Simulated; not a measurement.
# Co7N4, PBE: a self-consistent calculation at fixed positions

Program: an electronic-structure code (development build), plane waves with its own PAW datasets. The cell is a crystal's, with a point defect. It was generated, and needn't be a real material.

## Input

Lengths are in Å, energies in eV and positions fractional. Keys for the starting density, mixing and convergence are left out.

```yaml
crystal:
  lattice:
    - [5.686317, -0.006125, 0.233203]
    - [-0.004943, 4.77231, 0.061423]
    - [0.17752, 0.057939, 4.486948]
  atoms:
    - { symbol: Co, position: [0.503581, 0.372435, 0.320671] }
    - { symbol: Co, position: [0.29303, 0.164358, 0.777532] }
    - { symbol: Co, position: [0.716047, 0.218835, 0.757696] }
    - { symbol: Co, position: [0.008474, 0.72107, 0.735466] }
    - { symbol: Co, position: [0.477266, 0.632999, 0.769896] }
    - { symbol: Co, position: [0.28235, 0.826671, 0.233167] }
    - { symbol: Co, position: [0.753429, 0.817167, 0.235133] }
    - { symbol: "N", position: [0.028676, 0.057809, 0.998075] }
    - { symbol: "N", position: [0.503611, 0.964342, 0.929798] }
    - { symbol: "N", position: [0.263794, 0.495451, 0.484654] }
    - { symbol: "N", position: [0.749209, 0.532072, 0.515294] }
kpoints:
  mp_grid: { grid: [3, 4, 4], shift: [0.5, 0.0, 0.5] }
magnetization:
  spin_polarized: false
scf:
  occupations: { method: fermi_dirac }
  lower_state_search: "off"
hamiltonian:
  pseudopotentials: { kind: paw }
  xc: pbe
basis:
  ecutwfc: 420
```

## Result

- Free energy: -37414.1811 eV per cell, -3401.2892 eV per atom (its zero depends on the PAW datasets)
- Energy extrapolated to zero smearing: -37413.9702 eV per cell
- Valence electrons: 139
- k-points at the start of the run: 24
- Spin: not polarised

Electrons near each atom are the smooth valence density's integral over a sphere (radii in Å: Co 1.39, N 1.02). The spheres may overlap, only waves up to 11 Å⁻¹ are summed, and the values aren't ionic charges.

| Atom | Electrons |
|---|---|
| Co 1 | 17.86 |
| Co 2 | 17.87 |
| Co 3 | 17.36 |
| Co 4 | 16.71 |
| Co 5 | 17.72 |
| Co 6 | 17.14 |
| Co 7 | 16.88 |
| N 8 | 4.75 |
| N 9 | 5.26 |
| N 10 | 5.12 |
| N 11 | 5.04 |

Long-wave Fourier components of the smooth valence density, as its integral over the cell times exp(-iG·r), in electrons:

| h k l | d, Å | Re | Im |
|---|---|---|---|
| 1 0 0 | 5.673 | -25.9 | -2.83 |
| 0 1 0 | 4.771 | 0.15 | 14.5 |
| 0 0 1 | 4.475 | -0.03 | 17.5 |
| 1 0 1 | 3.659 | 4.64 | 4.12 |
| 1 -1 0 | 3.658 | 10.2 | -18.9 |
| 1 1 0 | 3.645 | 15.1 | 10.8 |
| 1 0 -1 | 3.383 | 0.43 | -9.27 |
| 0 1 1 | 3.307 | 34.8 | -0.73 |
| 0 1 -1 | 3.223 | 2.58 | 6.17 |
| 1 1 1 | 2.930 | -3.56 | -9.08 |
| 1 -1 1 | 2.878 | 1.99 | -2.23 |
| 2 0 0 | 2.836 | -8.94 | 7.43 |
| 1 -1 -1 | 2.789 | -6.80 | 14.1 |
| 1 1 -1 | 2.732 | -3.57 | -8.29 |

This state isn't known to be the ground state.
